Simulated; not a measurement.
# Yb3Ga3Rh3, PBE: a self-consistent calculation at fixed positions

Program: an electronic-structure code (development build), plane waves with its own PAW datasets. The cell is a known structure type with other elements put in, then strained and with its atoms displaced. It was generated, and needn't be a real material.

## Input

Lengths are in Å, energies in eV and positions fractional. Keys for the starting density, mixing and convergence are left out.

```yaml
crystal:
  lattice:
    - [3.609429, 6.293925, -0.037732]
    - [-3.726525, 6.361531, -0.03912]
    - [0.000676, -0.021593, 3.474373]
  atoms:
    - { symbol: Yb, position: [0.401993, 0.607611, 0.985039] }
    - { symbol: Yb, position: [0.612807, 0.006547, 0.994383] }
    - { symbol: Yb, position: [0.992346, 0.404322, 0.004619] }
    - { symbol: Ga, position: [0.73763, 0.26263, 0.480279] }
    - { symbol: Ga, position: [0.269634, 0.004386, 0.487567] }
    - { symbol: Ga, position: [0.970803, 0.741918, 0.49037] }
    - { symbol: Rh, position: [0.323901, 0.346482, 0.537012] }
    - { symbol: Rh, position: [0.658571, 0.696141, 0.498959] }
    - { symbol: Rh, position: [0.996755, 0.988733, 0.02558] }
kpoints:
  mp_grid: { grid: [3, 3, 5], shift: [0.5, 0.0, 0.5] }
magnetization:
  spin_polarized: false
scf:
  occupations: { method: fermi_dirac }
  lower_state_search: "off"
hamiltonian:
  pseudopotentials: { kind: paw }
  xc: pbe
basis:
  ecutwfc: 420
```

## Result

- Free energy: -71948.3560 eV per cell, -7994.2618 eV per atom (its zero depends on the PAW datasets)
- Energy extrapolated to zero smearing: -71948.1462 eV per cell
- Valence electrons: 162
- k-points at the start of the run: 23
- Spin: not polarised

Electrons near each atom are the smooth valence density's integral over a sphere (radii in Å: Yb 1.40, Ga 1.40, Rh 1.40). The spheres may overlap, only waves up to 11 Å⁻¹ are summed, and the values aren't ionic charges.

| Atom | Electrons |
|---|---|
| Yb 1 | 22.22 |
| Yb 2 | 22.30 |
| Yb 3 | 22.21 |
| Ga 4 | 12.13 |
| Ga 5 | 12.12 |
| Ga 6 | 12.29 |
| Rh 7 | 16.34 |
| Rh 8 | 16.46 |
| Rh 9 | 16.44 |

Long-wave Fourier components of the smooth valence density, as its integral over the cell times exp(-iG·r), in electrons:

| h k l | d, Å | Re | Im |
|---|---|---|---|
| 0 1 0 | 6.397 | -1.41 | 3.05 |
| 1 1 0 | 6.327 | -5.69 | 2.88 |
| 1 0 0 | 6.296 | -3.14 | 4.32 |
| 1 2 0 | 3.686 | 3.63 | 16.7 |
| 1 -1 0 | 3.667 | 2.40 | 21.0 |
| 2 1 0 | 3.627 | -4.85 | -16.7 |
| 0 0 1 | 3.474 | 12.2 | -0.05 |
| 0 2 0 | 3.199 | 15.9 | 3.02 |
| 2 2 0 | 3.163 | 16.8 | -0.63 |
| 2 0 0 | 3.148 | 15.3 | 4.25 |
| 0 1 -1 | 3.061 | 2.08 | 3.67 |
| 1 1 -1 | 3.061 | 11.0 | 3.07 |
| 1 0 -1 | 3.049 | 1.37 | 6.37 |
| 0 1 1 | 3.045 | 2.93 | -4.36 |

This state isn't known to be the ground state.
